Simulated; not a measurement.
# W4Cl12, a composed functional +U: a self-consistent calculation at fixed positions

Program: an electronic-structure code (development build), plane waves with its own PAW datasets. The cell is a slab in vacuum. It was generated, and needn't be a real material.

## Input

Lengths are in Å, energies in eV and positions fractional. Keys for the starting density, mixing and convergence are left out.

```yaml
crystal:
  lattice:
    - [6.313571, 0.0, 0.0]
    - [3.157083, 5.468141, 0.0]
    - [0.0, 0.0, 20.033249]
  atoms:
    - { symbol: W, position: [0.848467, 0.874228, 0.106965] }
    - { symbol: W, position: [0.560024, 0.559042, 0.376863] }
    - { symbol: W, position: [0.198178, 0.247828, 0.238812] }
    - { symbol: W, position: [0.89608, 0.880883, 0.516837] }
    - { symbol: Cl, position: [0.814909, 0.541704, 0.03989] }
    - { symbol: Cl, position: [0.51418, 0.267129, 0.314622] }
    - { symbol: Cl, position: [0.23217, 0.83196, 0.040864] }
    - { symbol: Cl, position: [0.846014, 0.551988, 0.320737] }
    - { symbol: Cl, position: [0.597427, 0.227106, 0.024784] }
    - { symbol: Cl, position: [0.255778, 0.862445, 0.309517] }
    - { symbol: Cl, position: [0.87526, 0.193718, 0.16882] }
    - { symbol: Cl, position: [0.571795, 0.883915, 0.441343] }
    - { symbol: Cl, position: [0.466625, 0.937518, 0.182227] }
    - { symbol: Cl, position: [0.223864, 0.536918, 0.447881] }
    - { symbol: Cl, position: [0.152186, 0.550526, 0.194899] }
    - { symbol: Cl, position: [0.854354, 0.203751, 0.445976] }
kpoints:
  mp_grid: { grid: [4, 4, 1], shift: [0.0, 0.0, 0.0] }
magnetization:
  spin_polarized: false
scf:
  occupations: { method: fermi_dirac }
  lower_state_search: "off"
hamiltonian:
  pseudopotentials: { kind: paw }
  xc: { exchange: { b88: 0.8, rpbe: 0.2 }, correlation: vwn5 }
  hubbard: { projectors: atomic, sites: [{ species: W, l: d, u_eff: 1.57 }] }
basis:
  ecutwfc: 420
```

## Result

- Free energy: -55227.6089 eV per cell, -3451.7256 eV per atom (its zero depends on the PAW datasets)
- Energy extrapolated to zero smearing: -55227.3424 eV per cell
- Valence electrons: 140
- k-points at the start of the run: 10
- Spin: not polarised

Electrons near each atom are the smooth valence density's integral over a sphere (radii in Å: W 1.40, Cl 1.28). The spheres may overlap, only waves up to 11 Å⁻¹ are summed, and the values aren't ionic charges.

| Atom | Electrons |
|---|---|
| W 1 | 11.88 |
| W 2 | 12.63 |
| W 3 | 12.86 |
| W 4 | 12.09 |
| Cl 5 | 6.10 |
| Cl 6 | 6.33 |
| Cl 7 | 6.10 |
| Cl 8 | 6.49 |
| Cl 9 | 6.11 |
| Cl 10 | 6.34 |
| Cl 11 | 6.26 |
| Cl 12 | 6.28 |
| Cl 13 | 6.41 |
| Cl 14 | 6.25 |
| Cl 15 | 6.66 |
| Cl 16 | 6.32 |

Eigenvalues of the Hubbard occupation matrices (for one spin):

- W 1 5d: 0.47 0.51 0.52 0.56 0.71
- W 2 5d: 0.52 0.54 0.56 0.68 0.75
- W 3 5d: 0.49 0.57 0.58 0.71 0.73
- W 4 5d: 0.25 0.29 0.32 0.90 0.93

Long-wave Fourier components of the smooth valence density, as the integral over the cell of the density times exp(-iG·r), in electrons:

| h k l | d, Å | Re | Im |
|---|---|---|---|
| 0 0 1 | 20.033 | -10.6 | -79.6 |
| 0 0 2 | 10.017 | 9.98 | -0.18 |
| 0 0 3 | 6.678 | -5.74 | -19.9 |
| 0 1 0 | 5.468 | 3.78 | 7.77 |
| 1 1 0 | 5.468 | 1.79 | 9.17 |
| 1 0 0 | 5.468 | 4.96 | 11.1 |
| 0 1 1 | 5.275 | 1.77 | -1.42 |
| 0 1 -1 | 5.275 | 9.75 | -9.02 |
| 1 1 1 | 5.275 | -10.8 | 5.03 |
| 1 1 -1 | 5.275 | -0.86 | -6.34 |
| 1 0 1 | 5.275 | 0.12 | -0.12 |
| 1 0 -1 | 5.275 | 8.74 | -4.00 |
| 0 0 4 | 5.008 | 10.2 | -2.56 |
| 0 1 2 | 4.800 | 10.8 | -2.42 |

This state isn't known to be the ground state.
